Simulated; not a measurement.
# CuRbNa2O2, HSE06: a self-consistent calculation at fixed positions

Program: an electronic-structure code (development build), plane waves with its own PAW datasets. The cell is a known structure type with other elements put in, at an estimated volume. It was generated, and needn't be a real material.

## Input

Lengths are in Å, energies in eV and positions fractional. Keys for the starting density, mixing and convergence are left out.

```yaml
crystal:
  lattice:
    - [0.0, 4.377389, 0.0]
    - [4.377389, 0.0, 0.0]
    - [2.188695, 2.188695, -5.508914]
  atoms:
    - { symbol: Cu, position: [0.0, 0.0, 0.0], spin: 1.0 }
    - { symbol: Rb, position: [0.581, 0.581, 0.838] }
    - { symbol: Na, position: [0.266, 0.766, 0.468] }
    - { symbol: Na, position: [0.766, 0.266, 0.468] }
    - { symbol: O, position: [0.833, 0.833, 0.334] }
    - { symbol: O, position: [0.159, 0.159, 0.682] }
kpoints:
  mp_grid: { grid: [3, 3, 2], shift: [0, 0, 0] }
magnetization:
  spin_polarized: true
scf:
  occupations: { method: fermi_dirac }
hamiltonian:
  pseudopotentials: { kind: paw }
  xc: hse06
basis:
  ecutwfc: 420
```

## Result

The hybrid ran on the mesh above. Its free energy and density were then corrected to a 5×5×3 mesh, by adding the change that a PBE run showed between the two meshes.

- Free energy: -14002.9035 eV per cell, -2333.8173 eV per atom (its zero depends on the PAW datasets)
- Valence electrons: 58
- k-points at the start of the run: 8
- Spin: collinear, with every site's spin moment under 0.01 μB

Electrons near each atom are the smooth valence density's integral over a sphere (radii in Å: Cu 1.40, Rb 1.40, Na 1.40, O 0.95). The spheres may overlap, only waves up to 11 Å⁻¹ are summed, and the values aren't ionic charges.

| Atom | Electrons |
|---|---|
| Cu 1 | 19.35 |
| Rb 2 | 7.54 |
| Na 3 | 8.43 |
| Na 4 | 8.43 |
| O 5 | 5.67 |
| O 6 | 5.67 |

Long-wave Fourier components of the smooth valence density, as the integral over the cell of the density times exp(-iG·r), in electrons:

| h k l | d, Å | Re | Im |
|---|---|---|---|
| 0 0 1 | 5.509 | -0.01 | 2.91 |
| 0 1 0 | 4.068 | 16.9 | 2.93 |
| 0 1 1 | 4.068 | 16.9 | -2.93 |
| 1 0 0 | 4.068 | 16.9 | 2.93 |
| 1 0 1 | 4.068 | 16.9 | -2.93 |
| 1 1 1 | 3.095 | 14.9 | 0.00 |
| 1 -1 0 | 3.095 | 14.9 | 0.00 |
| 0 1 2 | 2.813 | 5.20 | -3.16 |
| 1 0 -1 | 2.813 | 5.20 | 3.16 |
| 0 1 -1 | 2.813 | 5.20 | 3.16 |
| 1 0 2 | 2.813 | 5.20 | -3.16 |
| 0 0 2 | 2.755 | 19.4 | 8.91 |
| 1 1 0 | 2.699 | 24.3 | -5.81 |
| 1 1 2 | 2.699 | 24.3 | 5.81 |

This state isn't known to be the ground state.
